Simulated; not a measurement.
# Ti2N2Br2, HSE06: a self-consistent calculation at fixed positions

Program: an electronic-structure code (development build), plane waves with its own PAW datasets. The cell is strained, with displaced atoms. It was generated, and needn't be a real material.

## Input

Lengths are in Å, energies in eV and positions fractional. Keys for the starting density, mixing and convergence are left out.

```yaml
crystal:
  lattice:
    - [3.83943, 0.003051, 0.000542]
    - [0.002602, 3.27033, 0.002707]
    - [0.00115, 0.006736, 8.153935]
  atoms:
    - { symbol: Ti, position: [0.978513, 0.512222, 0.078385], spin: 1.0 }
    - { symbol: Ti, position: [0.513567, 0.983096, 0.916966], spin: 1.0 }
    - { symbol: "N", position: [0.98549, 0.989686, 0.936762], spin: 0.0 }
    - { symbol: "N", position: [0.496375, 0.489353, 0.029401], spin: 0.0 }
    - { symbol: Br, position: [0.985776, 0.997177, 0.316941], spin: 0.0 }
    - { symbol: Br, position: [0.526179, 0.527204, 0.663122], spin: 0.0 }
kpoints:
  mp_grid: { grid: [3, 3, 1], shift: [0, 0, 0] }
magnetization:
  spin_polarized: true
scf:
  occupations: { method: fermi_dirac }
hamiltonian:
  pseudopotentials: { kind: paw }
  xc: hse06
basis:
  ecutwfc: 420
```

## Result

The hybrid ran on the mesh above. Its free energy and density were then corrected to a 5×6×3 mesh, by adding the change that a PBE run showed between the two meshes.

- Free energy: -11344.0708 eV per cell, -1890.6785 eV per atom (its zero depends on the PAW datasets)
- Valence electrons: 48
- k-points at the start of the run: 5
- Spin: collinear, with every site's spin moment under 0.01 μB

Electrons near each atom are the smooth valence density's integral over a sphere (radii in Å: Ti 1.40, N 1.02, Br 1.40). The spheres may overlap, only waves up to 11 Å⁻¹ are summed, and the values aren't ionic charges.

| Atom | Electrons |
|---|---|
| Ti 1 | 11.78 |
| Ti 2 | 12.24 |
| N 3 | 5.15 |
| N 4 | 5.25 |
| Br 5 | 6.16 |
| Br 6 | 6.15 |

Long-wave Fourier components of the smooth valence density, as the integral over the cell of the density times exp(-iG·r), in electrons:

| h k l | d, Å | Re | Im |
|---|---|---|---|
| 0 0 1 | 8.154 | 22.4 | 0.96 |
| 0 0 2 | 4.077 | 11.0 | 1.05 |
| 1 0 0 | 3.839 | -0.07 | 3.21 |
| 1 0 1 | 3.474 | -0.01 | -10.4 |
| 1 0 -1 | 3.473 | 0.41 | 13.2 |
| 0 1 0 | 3.270 | 0.02 | 2.06 |
| 0 1 1 | 3.037 | -0.66 | 4.65 |
| 0 1 -1 | 3.034 | 0.63 | -2.90 |
| 1 0 2 | 2.796 | -0.80 | -3.38 |
| 1 0 -2 | 2.795 | -1.19 | 4.64 |
| 0 0 3 | 2.718 | 9.29 | 2.23 |
| 0 1 2 | 2.553 | -1.57 | 17.3 |
| 0 1 -2 | 2.549 | -1.31 | -16.5 |
| 1 1 0 | 2.492 | -2.73 | -0.16 |

This state isn't known to be the ground state. A hybrid can settle in a wrong state on a partly filled d or f shell, so these values are doubtful.
